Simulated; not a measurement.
# MgPbF6Pt2Si2Lu, r2SCAN: a self-consistent calculation at fixed positions

Program: an electronic-structure code (development build), plane waves with its own PAW datasets. The cell is a stack of two films. It was generated, and needn't be a real material.

## Input

Lengths are in Å, energies in eV and positions fractional. Keys for the starting density, mixing and convergence are left out.

```yaml
crystal:
  lattice:
    - [5.438012, -0.00784, -0.013077]
    - [-0.007682, 5.388305, 0.013318]
    - [-0.015671, 0.016294, 6.508658]
  atoms:
    - { symbol: Mg, position: [0.569845, 0.932944, 0.370298] }
    - { symbol: Pb, position: [0.095412, 0.439486, 0.367081] }
    - { symbol: F, position: [0.269843, 0.096835, 0.301594] }
    - { symbol: F, position: [0.106849, 0.551066, 0.101212] }
    - { symbol: F, position: [0.393654, 0.629959, 0.443632] }
    - { symbol: F, position: [0.884808, 0.752193, 0.432741] }
    - { symbol: F, position: [0.591981, 0.801295, 0.098975] }
    - { symbol: F, position: [0.761278, 0.231326, 0.277155] }
    - { symbol: Pt, position: [0.278622, 0.088379, 0.89657] }
    - { symbol: Pt, position: [0.265624, 0.599018, 0.907149] }
    - { symbol: Si, position: [0.959869, 0.844765, 0.810842] }
    - { symbol: Si, position: [0.361838, 0.333518, 0.604421] }
    - { symbol: Lu, position: [0.778483, 0.349404, 0.912033] }
kpoints:
  mp_grid: { grid: [4, 4, 3], shift: [0.5, 0.0, 0.5] }
magnetization:
  spin_polarized: false
scf:
  occupations: { method: fermi_dirac }
  lower_state_search: "off"
hamiltonian:
  pseudopotentials: { kind: paw }
  xc: r2scan
basis:
  ecutwfc: 500
```

## Result

- Free energy: -59793.8408 eV per cell, -4599.5262 eV per atom (its zero depends on the PAW datasets)
- Energy extrapolated to zero smearing: -59793.7883 eV per cell
- Valence electrons: 135
- k-points at the start of the run: 24
- Spin: not polarised

Electrons near each atom are the smooth valence density's integral over a sphere (radii in Å: Mg 1.40, Pb 1.40, F 0.96, Pt 1.40, Si 1.40, Lu 1.40). The spheres may overlap, only waves up to 11 Å⁻¹ are summed, and the values aren't ionic charges.

| Atom | Electrons |
|---|---|
| Mg 1 | 9.90 |
| Pb 2 | 12.94 |
| F 3 | 6.81 |
| F 4 | 7.48 |
| F 5 | 6.90 |
| F 6 | 6.78 |
| F 7 | 6.74 |
| F 8 | 6.77 |
| Pt 9 | 17.26 |
| Pt 10 | 18.77 |
| Si 11 | 3.73 |
| Si 12 | 4.07 |
| Lu 13 | 22.77 |

Long-wave Fourier components of the smooth valence density, as its integral over the cell times exp(-iG·r), in electrons:

| h k l | d, Å | Re | Im |
|---|---|---|---|
| 0 0 1 | 6.508 | 25.1 | -5.75 |
| 1 0 0 | 5.438 | 0.73 | -13.0 |
| 0 1 0 | 5.388 | -16.4 | -8.18 |
| 1 0 -1 | 4.183 | -3.36 | -2.41 |
| 1 0 1 | 4.163 | 6.17 | -1.84 |
| 0 1 1 | 4.161 | -1.51 | -17.4 |
| 0 1 -1 | 4.140 | -15.5 | -6.57 |
| 1 -1 0 | 3.833 | -28.5 | 7.96 |
| 1 1 0 | 3.822 | -7.57 | -7.72 |
| 1 -1 -1 | 3.313 | -32.4 | -12.2 |
| 1 1 1 | 3.296 | 19.1 | 5.95 |
| 1 1 -1 | 3.296 | 8.97 | -32.8 |
| 1 -1 1 | 3.293 | -0.46 | -6.34 |
| 0 0 2 | 3.254 | 15.2 | 55.9 |

This state isn't known to be the ground state.
